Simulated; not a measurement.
# Cu3O3, a composed functional: a self-consistent calculation at fixed positions

Program: an electronic-structure code (development build), plane waves with its own PAW datasets. The cell is a known structure type with other elements put in, at an estimated volume. It was generated, and needn't be a real material.

## Input

Lengths are in Å, energies in eV and positions fractional. Keys for the starting density, mixing and convergence are left out.

```yaml
crystal:
  lattice:
    - [4.019265, 0.0, 0.0]
    - [0.0, 4.019265, 0.0]
    - [0.0, 0.0, 4.019265]
  atoms:
    - { symbol: Cu, position: [0.0, 0.5, 0.5], spin: 1.0 }
    - { symbol: Cu, position: [0.5, 0.0, 0.5], spin: 1.0 }
    - { symbol: Cu, position: [0.5, 0.5, 0.0], spin: 1.0 }
    - { symbol: O, position: [0.5, 0.0, 0.0] }
    - { symbol: O, position: [0.0, 0.5, 0.0] }
    - { symbol: O, position: [0.0, 0.0, 0.5] }
kpoints:
  mp_grid: { grid: [3, 3, 3], shift: [0, 0, 0] }
magnetization:
  spin_polarized: true
scf:
  occupations: { method: fermi_dirac }
hamiltonian:
  pseudopotentials: { kind: paw }
  xc:
    exchange: hjs_pbesol
    correlation: pbesol
    exx: { coeff: 0.182, omega: 0.151 }
basis:
  ecutwfc: 420
```

## Result

The hybrid ran on the mesh above. Its free energy and density were then corrected to a 5×5×5 mesh, by adding the change that a PBEsol run showed between the two meshes.

- Free energy: -21466.2120 eV per cell, -3577.7020 eV per atom (its zero depends on the PAW datasets)
- Valence electrons: 75
- k-points at the start of the run: 4
- Spin: collinear
- Total spin moment of the cell: about -0.3 μB

Electrons near each atom are the smooth valence density's integral over a sphere (radii in Å: Cu 1.40, O 0.95). The spheres may overlap, only waves up to 11 Å⁻¹ are summed, and the values aren't ionic charges. The spin moments are the program's own, from other spheres that don't overlap.

| Atom | Electrons | Spin moment, μB |
|---|---|---|
| Cu 1 | 18.69 | -0.07 |
| Cu 2 | 18.69 | -0.07 |
| Cu 3 | 18.69 | -0.07 |
| O 4 | 5.59 | -0.02 |
| O 5 | 5.59 | -0.02 |
| O 6 | 5.59 | -0.02 |

Long-wave Fourier components of the smooth valence density, as its integral over the cell times exp(-iG·r), in electrons:

| h k l | d, Å | Re | Im |
|---|---|---|---|
| 0 0 1 | 4.019 | -10.8 | 0.00 |
| 0 1 0 | 4.019 | -10.8 | 0.00 |
| 1 0 0 | 4.019 | -10.8 | 0.00 |
| 0 1 1 | 2.842 | -18.2 | 0.00 |
| 0 1 -1 | 2.842 | -18.2 | 0.00 |
| 1 0 1 | 2.842 | -18.2 | 0.00 |
| 1 0 -1 | 2.842 | -18.2 | 0.00 |
| 1 1 0 | 2.842 | -18.2 | 0.00 |
| 1 -1 0 | 2.842 | -18.2 | 0.00 |
| 1 1 1 | 2.321 | 27.3 | 0.00 |
| 1 1 -1 | 2.321 | 27.3 | 0.00 |
| 1 -1 1 | 2.321 | 27.3 | 0.00 |
| 1 -1 -1 | 2.321 | 27.3 | 0.00 |
| 0 0 2 | 2.010 | 43.2 | 0.00 |

This state isn't known to be the ground state.
